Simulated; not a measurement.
# Au2Zn2Cl8, r2SCAN: a self-consistent calculation at fixed positions

Program: an electronic-structure code (development build), plane waves with its own PAW datasets. The cell is a known structure type with other elements put in, at an estimated volume. It was generated, and needn't be a real material.

## Input

Lengths are in Å, energies in eV and positions fractional. Keys for the starting density, mixing and convergence are left out.

```yaml
crystal:
  lattice:
    - [0.0, 5.689621, 0.0]
    - [6.006091, -2.844811, 0.0]
    - [1.980545, 0.0, -9.246265]
  atoms:
    - { symbol: Au, position: [0.0, 0.5, 0.5] }
    - { symbol: Au, position: [0.5, 0.5, 0.0] }
    - { symbol: Zn, position: [0.226, 0.0, 0.75] }
    - { symbol: Zn, position: [0.774, 0.0, 0.25] }
    - { symbol: Cl, position: [0.7956, 0.124, 0.57] }
    - { symbol: Cl, position: [0.6716, 0.876, 0.93] }
    - { symbol: Cl, position: [0.2044, 0.876, 0.43] }
    - { symbol: Cl, position: [0.3284, 0.124, 0.07] }
    - { symbol: Cl, position: [0.7211, 0.5388, 0.645] }
    - { symbol: Cl, position: [0.1823, 0.4612, 0.855] }
    - { symbol: Cl, position: [0.2789, 0.4612, 0.355] }
    - { symbol: Cl, position: [0.8177, 0.5388, 0.145] }
kpoints:
  mp_grid: { grid: [4, 3, 2], shift: [0.0, 0.5, 0.0] }
magnetization:
  spin_polarized: false
scf:
  occupations: { method: fermi_dirac }
  lower_state_search: "off"
hamiltonian:
  pseudopotentials: { kind: paw }
  xc: r2scan
basis:
  ecutwfc: 500
```

## Result

- Free energy: -41649.6544 eV per cell, -3470.8045 eV per atom (its zero depends on the PAW datasets)
- Energy extrapolated to zero smearing: -41649.5631 eV per cell
- Valence electrons: 118
- k-points at the start of the run: 14
- Spin: not polarised

Electrons near each atom are the smooth valence density's integral over a sphere (radii in Å: Au 1.40, Zn 1.40, Cl 1.28). The spheres may overlap, only waves up to 11 Å⁻¹ are summed, and the values aren't ionic charges.

| Atom | Electrons |
|---|---|
| Au 1 | 18.26 |
| Au 2 | 18.25 |
| Zn 3 | 10.57 |
| Zn 4 | 10.57 |
| Cl 5 | 6.26 |
| Cl 6 | 6.26 |
| Cl 7 | 6.26 |
| Cl 8 | 6.26 |
| Cl 9 | 6.27 |
| Cl 10 | 6.27 |
| Cl 11 | 6.27 |
| Cl 12 | 6.27 |

Long-wave Fourier components of the smooth valence density, as its integral over the cell times exp(-iG·r), in electrons:

| h k l | d, Å | Re | Im |
|---|---|---|---|
| 0 1 0 | 5.873 | -17.7 | 0.00 |
| 1 0 0 | 5.120 | 3.55 | 0.00 |
| 1 -1 0 | 5.120 | 3.55 | 0.00 |
| 1 0 1 | 4.664 | -22.7 | 0.00 |
| 1 -1 -1 | 4.664 | 22.7 | 0.00 |
| 0 0 2 | 4.623 | 18.5 | 0.00 |
| 1 -1 1 | 4.316 | 43.2 | 0.00 |
| 1 0 -1 | 4.316 | -43.2 | 0.00 |
| 0 1 2 | 4.071 | -40.1 | 0.00 |
| 1 -1 -2 | 3.599 | 12.1 | 0.00 |
| 1 0 2 | 3.599 | 12.1 | 0.00 |
| 0 1 -2 | 3.311 | -26.8 | 0.00 |
| 1 0 -2 | 3.285 | -18.8 | 0.00 |
| 1 -1 2 | 3.285 | -18.8 | 0.00 |

This state isn't known to be the ground state.
